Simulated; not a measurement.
# Ag2K6S4, PBE: a self-consistent calculation at fixed positions

Program: an electronic-structure code (development build), plane waves with its own PAW datasets. The cell is a known structure type with other elements put in, then strained and with its atoms displaced. It was generated, and needn't be a real material.

## Input

Lengths are in Å, energies in eV and positions fractional. Keys for the starting density, mixing and convergence are left out.

```yaml
crystal:
  lattice:
    - [0.032989, 0.228032, 7.331468]
    - [7.087805, -0.148564, 0.03052]
    - [3.380928, 7.02378, -3.442464]
  atoms:
    - { symbol: Ag, position: [0.023918, 0.005942, 0.020467] }
    - { symbol: Ag, position: [0.485676, 0.005458, 0.974491] }
    - { symbol: K, position: [0.288647, 0.480068, 0.001458] }
    - { symbol: K, position: [0.758589, 0.509113, 0.019857] }
    - { symbol: S, position: [0.185219, 0.114125, 0.242727] }
    - { symbol: S, position: [0.857897, 0.867246, 0.720118] }
    - { symbol: S, position: [0.360724, 0.370673, 0.753111] }
    - { symbol: S, position: [0.610759, 0.586097, 0.266897] }
    - { symbol: K, position: [0.499014, 0.775767, 0.447] }
    - { symbol: K, position: [0.996596, 0.208459, 0.528943] }
    - { symbol: K, position: [0.48753, 0.179322, 0.570744] }
    - { symbol: K, position: [0.971845, 0.778851, 0.475133] }
kpoints:
  mp_grid: { grid: [3, 3, 3], shift: [0.5, 0.0, 0.5] }
magnetization:
  spin_polarized: false
scf:
  occupations: { method: fermi_dirac }
  lower_state_search: "off"
hamiltonian:
  pseudopotentials: { kind: paw }
  xc: pbe
basis:
  ecutwfc: 420
```

## Result

- Free energy: -28024.2542 eV per cell, -2335.3545 eV per atom (its zero depends on the PAW datasets)
- Energy extrapolated to zero smearing: -28024.2541 eV per cell
- Valence electrons: 116
- k-points at the start of the run: 14
- Spin: not polarised

Electrons near each atom are the smooth valence density's integral over a sphere (radii in Å: Ag 1.40, K 1.40, S 1.32). The spheres may overlap, only waves up to 11 Å⁻¹ are summed, and the values aren't ionic charges.

| Atom | Electrons |
|---|---|
| Ag 1 | 18.03 |
| Ag 2 | 17.91 |
| K 3 | 7.93 |
| K 4 | 7.86 |
| S 5 | 5.42 |
| S 6 | 5.28 |
| S 7 | 5.32 |
| S 8 | 5.27 |
| K 9 | 7.95 |
| K 10 | 7.89 |
| K 11 | 7.91 |
| K 12 | 7.88 |

Long-wave Fourier components of the smooth valence density, as its integral over the cell times exp(-iG·r), in electrons:

| h k l | d, Å | Re | Im |
|---|---|---|---|
| 0 0 1 | 7.197 | 19.2 | 0.47 |
| 1 0 0 | 6.691 | -3.78 | -4.45 |
| 0 1 0 | 6.463 | 26.4 | -1.61 |
| 1 0 -1 | 6.373 | -2.14 | -2.66 |
| 0 1 1 | 6.253 | 18.6 | -0.92 |
| 1 1 0 | 5.118 | -4.05 | -4.08 |
| 1 -1 -1 | 5.064 | 2.10 | -0.12 |
| 1 -1 0 | 4.288 | 19.5 | -5.46 |
| 1 1 1 | 4.195 | -17.7 | -9.59 |
| 1 1 -1 | 4.148 | 21.2 | 2.93 |
| 1 0 1 | 4.129 | -2.21 | -8.71 |
| 0 1 -1 | 4.052 | 4.86 | -5.93 |
| 1 -1 -2 | 4.009 | -5.94 | 7.73 |
| 1 0 -2 | 3.907 | 2.30 | 8.17 |

This state isn't known to be the ground state.
